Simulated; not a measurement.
# LuTiO3, a composed functional: a self-consistent calculation at fixed positions

Program: an electronic-structure code (development build), plane waves with its own PAW datasets. The cell is a known structure type with other elements put in, at an estimated volume. It was generated, and needn't be a real material.

## Input

Lengths are in Å, energies in eV and positions fractional. Keys for the starting density, mixing and convergence are left out.

```yaml
crystal:
  lattice:
    - [3.824922, 0.0, 0.0]
    - [0.0, 3.824922, 0.0]
    - [0.0, 0.0, 3.824922]
  atoms:
    - { symbol: Lu, position: [0.0, 0.0, 0.0] }
    - { symbol: Ti, position: [0.5, 0.5, 0.5] }
    - { symbol: O, position: [0.0, 0.5, 0.5] }
    - { symbol: O, position: [0.5, 0.0, 0.5] }
    - { symbol: O, position: [0.5, 0.5, 0.0] }
kpoints:
  mp_grid: { grid: [5, 5, 5], shift: [0.5, 0.5, 0.5] }
magnetization:
  spin_polarized: false
scf:
  occupations: { method: fermi_dirac }
  lower_state_search: "off"
hamiltonian:
  pseudopotentials: { kind: paw }
  xc:
    exchange: { pbe: { weight: 1.0, kappa: 0.455, mu: 0.2156 } }
    correlation: { pbe: { weight: 1.0, beta: 0.0484 } }
basis:
  ecutwfc: 420
```

## Result

- Free energy: -18924.1251 eV per cell, -3784.8250 eV per atom (its zero depends on the PAW datasets)
- Energy extrapolated to zero smearing: -18924.0973 eV per cell
- Valence electrons: 55
- k-points at the start of the run: 10
- Spin: not polarised

Electrons near each atom are the smooth valence density's integral over a sphere (radii in Å: Lu 1.40, Ti 1.40, O 0.95). The spheres may overlap, only waves up to 11 Å⁻¹ are summed, and the values aren't ionic charges.

| Atom | Electrons |
|---|---|
| Lu 1 | 22.62 |
| Ti 2 | 12.69 |
| O 3 | 5.77 |
| O 4 | 5.77 |
| O 5 | 5.77 |

Long-wave Fourier components of the smooth valence density, as the integral over the cell of the density times exp(-iG·r), in electrons:

| h k l | d, Å | Re | Im |
|---|---|---|---|
| 0 0 1 | 3.825 | 5.61 | 0.00 |
| 0 1 0 | 3.825 | 5.61 | 0.00 |
| 1 0 0 | 3.825 | 5.61 | 0.00 |
| 0 1 1 | 2.705 | 18.6 | 0.00 |
| 0 1 -1 | 2.705 | 18.6 | 0.00 |
| 1 0 1 | 2.705 | 18.6 | 0.00 |
| 1 0 -1 | 2.705 | 18.6 | 0.00 |
| 1 1 0 | 2.705 | 18.6 | 0.00 |
| 1 -1 0 | 2.705 | 18.6 | 0.00 |
| 1 1 1 | 2.208 | 18.7 | 0.00 |
| 1 1 -1 | 2.208 | 18.7 | 0.00 |
| 1 -1 1 | 2.208 | 18.7 | 0.00 |
| 1 -1 -1 | 2.208 | 18.7 | 0.00 |
| 0 0 2 | 1.913 | 25.0 | 0.00 |

This state isn't known to be the ground state.
